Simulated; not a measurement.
# Fe2Li2As, a composed functional: a self-consistent calculation at fixed positions

Program: an electronic-structure code (development build), plane waves with its own PAW datasets. The cell is a crystal's, with a point defect. It was generated, and needn't be a real material.

## Input

Lengths are in Å, energies in eV and positions fractional. Keys for the starting density, mixing and convergence are left out.

```yaml
crystal:
  lattice:
    - [3.86391, -0.086182, -0.046386]
    - [-0.086182, 3.68966, -0.030927]
    - [-0.077993, -0.052001, 6.390761]
  atoms:
    - { symbol: Fe, position: [0.992412, 0.0313, 0.990107] }
    - { symbol: Fe, position: [0.55258, 0.498995, 0.027048] }
    - { symbol: Li, position: [0.476325, 0.950263, 0.788872] }
    - { symbol: Li, position: [0.056052, 0.57908, 0.249356] }
    - { symbol: As, position: [0.047961, 0.500168, 0.807834] }
kpoints:
  mp_grid: { grid: [5, 5, 3], shift: [0.0, 0.5, 0.0] }
magnetization:
  spin_polarized: false
scf:
  occupations: { method: cold, width: 0.1483 }
  lower_state_search: "off"
hamiltonian:
  pseudopotentials: { kind: paw }
  xc:
    exchange: { pbe: { weight: 1.0, kappa: 0.84, mu: 0.2069 } }
    correlation: pbe
basis:
  ecutwfc: 420
```

## Result

- Free energy: -14209.0822 eV per cell, -2841.8164 eV per atom (its zero depends on the PAW datasets)
- Energy extrapolated to zero smearing: -14209.0832 eV per cell
- Valence electrons: 53
- k-points at the start of the run: 38
- Spin: not polarised

Electrons near each atom are the smooth valence density's integral over a sphere (radii in Å: Fe 1.40, Li 1.40, As 1.40). The spheres may overlap, only waves up to 11 Å⁻¹ are summed, and the values aren't ionic charges.

| Atom | Electrons |
|---|---|
| Fe 1 | 16.18 |
| Fe 2 | 15.80 |
| Li 3 | 3.38 |
| Li 4 | 2.85 |
| As 5 | 14.65 |

Long-wave Fourier components of the smooth valence density, as its integral over the cell times exp(-iG·r), in electrons:

| h k l | d, Å | Re | Im |
|---|---|---|---|
| 0 0 1 | 6.389 | 34.8 | 11.0 |
| 1 0 0 | 3.860 | 11.6 | 0.34 |
| 0 1 0 | 3.686 | -11.3 | -0.96 |
| 1 0 -1 | 3.341 | 0.70 | -5.38 |
| 1 0 1 | 3.268 | 7.10 | 11.7 |
| 0 1 -1 | 3.217 | -3.76 | 1.48 |
| 0 0 2 | 3.194 | 11.5 | 5.47 |
| 0 1 1 | 3.169 | -2.88 | -5.83 |
| 1 -1 0 | 2.729 | 8.22 | 1.91 |
| 1 1 0 | 2.607 | 8.93 | -1.68 |
| 1 -1 -1 | 2.514 | 19.6 | 8.91 |
| 1 -1 1 | 2.506 | 12.2 | -8.56 |
| 1 0 -2 | 2.491 | -8.17 | -2.70 |
| 1 1 -1 | 2.438 | 16.7 | 4.95 |

This state isn't known to be the ground state.
